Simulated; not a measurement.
# Cu2FeSnS4, r2SCAN: a self-consistent calculation at fixed positions

Program: an electronic-structure code (development build), plane waves with its own PAW datasets. The cell matches entry 9004745 of the Crystallography Open Database, at 1.034 times its volume per atom.

## Input

Lengths are in Å, energies in eV and positions fractional. Keys for the starting density, mixing and convergence are left out.

```yaml
crystal:
  lattice:
    - [-2.75536849, 2.75536849, 5.42326496]
    - [2.75536849, -2.75536849, 5.42326496]
    - [2.75536849, 2.75536849, -5.42326496]
  atoms:
    - { symbol: Cu, position: [0.75, 0.25, 0.5] }
    - { symbol: Cu, position: [0.25, 0.75, 0.5] }
    - { symbol: Fe, position: [0.0, 0.0, 0.0] }
    - { symbol: Sn, position: [0.5, 0.5, 0.0] }
    - { symbol: S, position: [0.62593, 0.62593, 0.51162] }
    - { symbol: S, position: [0.37407, 0.88569, 0.0] }
    - { symbol: S, position: [0.11431, 0.11431, 0.48838] }
    - { symbol: S, position: [0.88569, 0.37407, 0.0] }
kpoints:
  mp_grid: { grid: [4, 4, 5], shift: [0.0, 0.0, 0.0] }
magnetization:
  spin_polarized: true
scf:
  occupations: { method: fermi_dirac }
hamiltonian:
  pseudopotentials: { kind: paw }
  xc: r2scan
basis:
  ecutwfc: 500
```

## Result

- Free energy: -27413.9680 eV per cell, -3426.7460 eV per atom (its zero depends on the PAW datasets)
- Energy extrapolated to zero smearing: -27413.9604 eV per cell
- Valence electrons: 92
- k-points at the start of the run: 27
- Spin: collinear
- Total spin moment of the cell: about 4.0 μB

Electrons near each atom are the smooth valence density's integral over a sphere (radii in Å: Cu 1.40, Fe 1.40, Sn 1.40, S 1.32). The spheres may overlap, only waves up to 11 Å⁻¹ are summed, and the values aren't ionic charges. The spin moments are the program's own, from other spheres that don't overlap.

| Atom | Electrons | Spin moment, μB |
|---|---|---|
| Cu 1 | 18.63 | 0.07 |
| Cu 2 | 18.63 | 0.07 |
| Fe 3 | 15.32 | 3.30 |
| Sn 4 | 12.31 | 0.00 |
| S 5 | 5.46 | 0.05 |
| S 6 | 5.46 | 0.05 |
| S 7 | 5.46 | 0.05 |
| S 8 | 5.46 | 0.05 |

Long-wave Fourier components of the smooth valence density, as its integral over the cell times exp(-iG·r), in electrons:

| h k l | d, Å | Re | Im |
|---|---|---|---|
| 1 1 -1 | 5.423 | -10.3 | 0.00 |
| 0 1 0 | 4.913 | 3.30 | 0.00 |
| 0 1 -1 | 4.913 | 3.30 | 0.00 |
| 1 0 0 | 4.913 | 3.30 | 0.00 |
| 1 0 -1 | 4.913 | 3.30 | 0.00 |
| 0 0 1 | 3.897 | -9.67 | 0.00 |
| 1 -1 0 | 3.897 | -9.67 | 0.00 |
| 0 2 -1 | 3.164 | 49.9 | 11.5 |
| 1 1 0 | 3.164 | 49.9 | -11.5 |
| 1 1 -2 | 3.164 | 49.9 | -11.5 |
| 2 0 -1 | 3.164 | 49.9 | 11.5 |
| 1 2 -2 | 3.023 | 2.96 | 0.00 |
| 1 2 -1 | 3.023 | 2.96 | 0.00 |
| 2 1 -2 | 3.023 | 2.96 | 0.00 |

This state isn't known to be the ground state.
